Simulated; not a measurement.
# ReO6YSr2, PBE: a self-consistent calculation at fixed positions

Program: an electronic-structure code (development build), plane waves with its own PAW datasets. The cell is disordered. It was generated, and needn't be a real material.

## Input

Lengths are in Å, energies in eV and positions fractional. Keys for the starting density, mixing and convergence are left out.

```yaml
crystal:
  lattice:
    - [4.526833, 0.700151, 0.028659]
    - [-0.418247, 5.628493, 0.114402]
    - [-0.156341, -0.430222, 5.731121]
  atoms:
    - { symbol: Re, position: [0.907019, 0.788291, 0.236978] }
    - { symbol: O, position: [0.57485, 0.391866, 0.65635] }
    - { symbol: O, position: [0.338429, 0.005123, 0.425067] }
    - { symbol: O, position: [0.452555, 0.12685, 0.717722] }
    - { symbol: O, position: [0.970206, 0.9719, 0.583285] }
    - { symbol: O, position: [0.656424, 0.137336, 0.478496] }
    - { symbol: O, position: [0.442867, 0.519658, 0.261655] }
    - { symbol: "Y", position: [0.071443, 0.387991, 0.535795] }
    - { symbol: Sr, position: [0.397515, 0.746814, 0.899714] }
    - { symbol: Sr, position: [0.802464, 0.261291, 0.025934] }
kpoints:
  mp_grid: { grid: [4, 3, 3], shift: [0.0, 0.0, 0.5] }
magnetization:
  spin_polarized: false
scf:
  occupations: { method: fermi_dirac }
  lower_state_search: "off"
hamiltonian:
  pseudopotentials: { kind: paw }
  xc: pbe
basis:
  ecutwfc: 420
```

## Result

- Free energy: -25193.3088 eV per cell, -2519.3309 eV per atom (its zero depends on the PAW datasets)
- Energy extrapolated to zero smearing: -25193.1625 eV per cell
- Valence electrons: 82
- k-points at the start of the run: 19
- Spin: not polarised

Electrons near each atom are the smooth valence density's integral over a sphere (radii in Å: Re 1.40, O 0.95, Y 1.40, Sr 1.40). The spheres may overlap, only waves up to 11 Å⁻¹ are summed, and the values aren't ionic charges.

| Atom | Electrons |
|---|---|
| Re 1 | 13.35 |
| O 2 | 5.63 |
| O 3 | 5.42 |
| O 4 | 5.59 |
| O 5 | 5.49 |
| O 6 | 5.52 |
| O 7 | 5.48 |
| Y 8 | 8.93 |
| Sr 9 | 8.23 |
| Sr 10 | 8.24 |

Long-wave Fourier components of the smooth valence density, as its integral over the cell times exp(-iG·r), in electrons:

| h k l | d, Å | Re | Im |
|---|---|---|---|
| 0 0 1 | 5.739 | -13.0 | -3.41 |
| 0 1 0 | 5.620 | 4.23 | -3.29 |
| 1 0 0 | 4.564 | -2.20 | 5.18 |
| 0 1 -1 | 4.120 | -17.7 | 8.39 |
| 0 1 1 | 3.919 | 6.91 | 11.1 |
| 1 1 0 | 3.686 | 7.87 | 7.75 |
| 1 0 -1 | 3.622 | -7.17 | 13.3 |
| 1 0 1 | 3.525 | 2.53 | -5.41 |
| 1 -1 0 | 3.416 | -1.95 | -4.93 |
| 1 1 -1 | 3.183 | 0.61 | -7.25 |
| 1 1 1 | 3.026 | 13.3 | -4.76 |
| 1 -1 1 | 2.947 | -3.60 | -3.07 |
| 1 -1 -1 | 2.923 | -1.56 | 12.3 |
| 0 0 2 | 2.870 | 1.08 | -4.71 |

This state isn't known to be the ground state.
